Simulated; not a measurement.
# O4Na2Cr2, r2SCAN +U: a self-consistent calculation at fixed positions

Program: an electronic-structure code (development build), plane waves with its own PAW datasets. The cell is a known structure type with other elements put in, then strained and with its atoms displaced. It was generated, and needn't be a real material.

## Input

Lengths are in Å, energies in eV and positions fractional. Keys for the starting density, mixing and convergence are left out.

```yaml
crystal:
  lattice:
    - [4.794096, 0.000526, -0.000505]
    - [0.000314, 2.865707, 0.003551]
    - [-0.000669, 0.007855, 6.348758]
  atoms:
    - { symbol: O, position: [0.258791, 0.721736, 0.867927] }
    - { symbol: O, position: [0.68977, 0.230598, 0.142133] }
    - { symbol: Na, position: [0.240136, 0.204992, 0.138851] }
    - { symbol: Na, position: [0.752154, 0.722593, 0.875789] }
    - { symbol: Cr, position: [0.229198, 0.17486, 0.638265] }
    - { symbol: Cr, position: [0.728233, 0.743694, 0.367964] }
    - { symbol: O, position: [0.223172, 0.797107, 0.373889] }
    - { symbol: O, position: [0.759516, 0.252504, 0.598849] }
kpoints:
  mp_grid: { grid: [4, 6, 3], shift: [0.0, 0.0, 0.5] }
magnetization:
  spin_polarized: true
scf:
  occupations: { method: fermi_dirac }
hamiltonian:
  pseudopotentials: { kind: paw }
  xc: r2scan
  hubbard: { projectors: atomic, sites: [{ species: Cr, l: d, u_eff: 3.86 }] }
basis:
  ecutwfc: 500
```

## Result

- Free energy: -12015.8143 eV per cell, -1501.9768 eV per atom (its zero depends on the PAW datasets)
- Energy extrapolated to zero smearing: -12015.8111 eV per cell
- Valence electrons: 70
- k-points at the start of the run: 38
- Spin: collinear
- Total spin moment of the cell: about 6.0 μB

Electrons near each atom are the smooth valence density's integral over a sphere (radii in Å: O 0.95, Na 1.40, Cr 1.40). The spheres may overlap, only waves up to 11 Å⁻¹ are summed, and the values aren't ionic charges. The spin moments are the program's own, from other spheres that don't overlap.

| Atom | Electrons | Spin moment, μB |
|---|---|---|
| O 1 | 5.68 | -0.13 |
| O 2 | 5.71 | -0.09 |
| Na 3 | 9.07 | 0.00 |
| Na 4 | 8.67 | 0.00 |
| Cr 5 | 13.26 | 2.63 |
| Cr 6 | 13.35 | 2.62 |
| O 7 | 5.69 | -0.12 |
| O 8 | 5.70 | -0.12 |

Long-wave Fourier components of the smooth valence density, as the integral over the cell of the density times exp(-iG·r), in electrons:

| h k l | d, Å | Re | Im |
|---|---|---|---|
| 0 0 1 | 6.349 | -6.38 | -1.21 |
| 1 0 0 | 4.794 | -0.58 | -0.32 |
| 1 0 -1 | 3.826 | -7.72 | -3.55 |
| 1 0 1 | 3.825 | 4.04 | 1.82 |
| 0 0 2 | 3.174 | -3.55 | 0.52 |
| 0 1 0 | 2.866 | 5.40 | 0.88 |
| 1 0 -2 | 2.647 | 13.6 | 3.58 |
| 1 0 2 | 2.647 | -13.1 | 1.93 |
| 0 1 1 | 2.614 | -1.04 | -0.36 |
| 0 1 -1 | 2.610 | -4.62 | 1.21 |
| 1 1 0 | 2.460 | -11.3 | -7.46 |
| 1 -1 0 | 2.459 | 12.6 | -6.04 |
| 2 0 0 | 2.397 | -41.1 | -7.77 |
| 1 1 1 | 2.295 | 2.66 | 4.30 |

This state isn't known to be the ground state.
